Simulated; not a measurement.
# Se2CrCu, PBE with spin-orbit coupling: a self-consistent calculation at fixed positions

Program: an electronic-structure code (development build), plane waves with its own PAW datasets. The cell is strained, with displaced atoms. It was generated, and needn't be a real material.

## Input

Lengths are in Å, energies in eV and positions fractional. Keys for the starting density, mixing and convergence are left out.

```yaml
crystal:
  lattice:
    - [3.73293, 0.001856, -0.023805]
    - [-1.864858, 3.193856, 0.009023]
    - [-1.907886, 1.05814, 6.546052]
  atoms:
    - { symbol: Se, position: [0.941303, 0.927746, 0.008157] }
    - { symbol: Se, position: [0.093246, 0.822915, 0.396688] }
    - { symbol: Cr, position: [0.78969, 0.300767, 0.240438] }
    - { symbol: Cu, position: [0.330348, 0.859363, 0.780773] }
kpoints:
  mp_grid: { grid: [6, 6, 3], shift: [0.5, 0.5, 0.0] }
magnetization:
  noncollinear: true
  spin_orbit: true
scf:
  occupations: { method: fermi_dirac, width: 0.1364 }
hamiltonian:
  pseudopotentials: { kind: paw_fr }
  xc: pbe
basis:
  ecutwfc: 420
```

## Result

- Free energy: -20940.3297 eV per cell, -5235.0824 eV per atom (its zero depends on the PAW datasets)
- Energy extrapolated to zero smearing: -20940.2057 eV per cell
- Valence electrons: 65
- k-points at the start of the run: 54
- Spin: spinor wavefunctions, with every site's spin moment under 0.01 μB

Electrons near each atom are the smooth valence density's integral over a sphere (radii in Å: Se 1.40, Cr 1.40, Cu 1.40). The spheres may overlap, only waves up to 11 Å⁻¹ are summed, and the values aren't ionic charges.

| Atom | Electrons |
|---|---|
| Se 1 | 15.26 |
| Se 2 | 15.45 |
| Cr 3 | 13.77 |
| Cu 4 | 18.39 |

Long-wave Fourier components of the smooth valence density, as its integral over the cell times exp(-iG·r), in electrons:

| h k l | d, Å | Re | Im |
|---|---|---|---|
| 0 0 1 | 6.535 | 7.10 | -4.70 |
| 0 0 2 | 3.267 | -9.30 | 14.4 |
| 1 -1 -1 | 3.184 | 13.8 | 11.8 |
| 1 0 0 | 3.176 | 15.1 | -5.74 |
| 0 1 0 | 3.154 | 21.3 | 17.3 |
| 1 0 -1 | 3.074 | -16.7 | 22.4 |
| 1 -1 0 | 3.051 | -14.4 | -15.1 |
| 0 1 1 | 3.036 | -6.33 | 7.37 |
| 1 -1 -2 | 2.705 | 20.5 | 5.77 |
| 1 0 1 | 2.679 | 18.5 | -8.10 |
| 0 1 -1 | 2.679 | 20.0 | -9.43 |
| 1 0 -2 | 2.505 | 4.10 | 0.79 |
| 1 -1 1 | 2.477 | 3.42 | 1.76 |
| 0 1 2 | 2.474 | -8.12 | 11.2 |

A later search on this cell and these settings reached a state 104 meV per atom lower, so the state above isn't the ground state.
